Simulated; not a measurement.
# CoS2Ta, PBE with spin-orbit coupling: a self-consistent calculation at fixed positions

Program: an electronic-structure code (development build), plane waves with its own PAW datasets. The cell is a known structure type with other elements put in, then strained and with its atoms displaced. It was generated, and needn't be a real material.

## Input

Lengths are in Å, energies in eV and positions fractional. Keys for the starting density, mixing and convergence are left out.

```yaml
crystal:
  lattice:
    - [1.580944, 2.783621, 0.041684]
    - [-1.639754, 2.817574, 0.094125]
    - [-0.09021, -1.702869, 6.757188]
  atoms:
    - { symbol: Co, position: [0.927169, 0.990817, 0.964611], spin: 3, spin_axis: [-0.01294, -0.24435, 0.9696] }
    - { symbol: S, position: [0.580973, 0.636129, 0.80693] }
    - { symbol: Ta, position: [0.975447, 0.758222, 0.479986] }
    - { symbol: S, position: [0.426217, 0.390654, 0.180267] }
kpoints:
  mp_grid: { grid: [7, 6, 3], shift: [0.5, 0.0, 0.5] }
magnetization:
  noncollinear: true
  spin_orbit: true
scf:
  occupations: { method: fermi_dirac }
hamiltonian:
  pseudopotentials: { kind: paw_fr }
  xc: pbe
basis:
  ecutwfc: 420
```

## Result

- Free energy: -16885.6540 eV per cell, -4221.4135 eV per atom (its zero depends on the PAW datasets)
- Energy extrapolated to zero smearing: -16885.5897 eV per cell
- Valence electrons: 42
- k-points at the start of the run: 126
- Spin: spinor wavefunctions, with every site's spin moment under 0.01 μB

Electrons near each atom are the smooth valence density's integral over a sphere (radii in Å: Co 1.39, S 1.32, Ta 1.40). The spheres may overlap, only waves up to 11 Å⁻¹ are summed, and the values aren't ionic charges.

| Atom | Electrons |
|---|---|
| Co 1 | 17.54 |
| S 2 | 5.75 |
| Ta 3 | 10.93 |
| S 4 | 5.53 |

Long-wave Fourier components of the smooth valence density, as its integral over the cell times exp(-iG·r), in electrons:

| h k l | d, Å | Re | Im |
|---|---|---|---|
| 0 0 1 | 6.794 | 8.39 | 2.24 |
| 0 0 2 | 3.397 | 14.9 | 7.30 |
| 0 1 0 | 2.808 | 9.19 | 6.91 |
| 1 1 -1 | 2.754 | 8.11 | -1.78 |
| 1 0 0 | 2.740 | 12.6 | 6.19 |
| 1 1 0 | 2.732 | 11.1 | 11.5 |
| 0 1 -1 | 2.678 | 12.2 | -7.62 |
| 1 0 -1 | 2.672 | 6.32 | 2.71 |
| 0 1 1 | 2.519 | 8.03 | -1.75 |
| 1 0 1 | 2.428 | 1.47 | 5.75 |
| 1 1 -2 | 2.404 | 8.94 | 6.03 |
| 1 1 1 | 2.360 | 12.1 | 2.71 |
| 1 0 -2 | 2.293 | 17.7 | -0.59 |
| 0 0 3 | 2.265 | 1.67 | 4.74 |

This state isn't known to be the ground state.
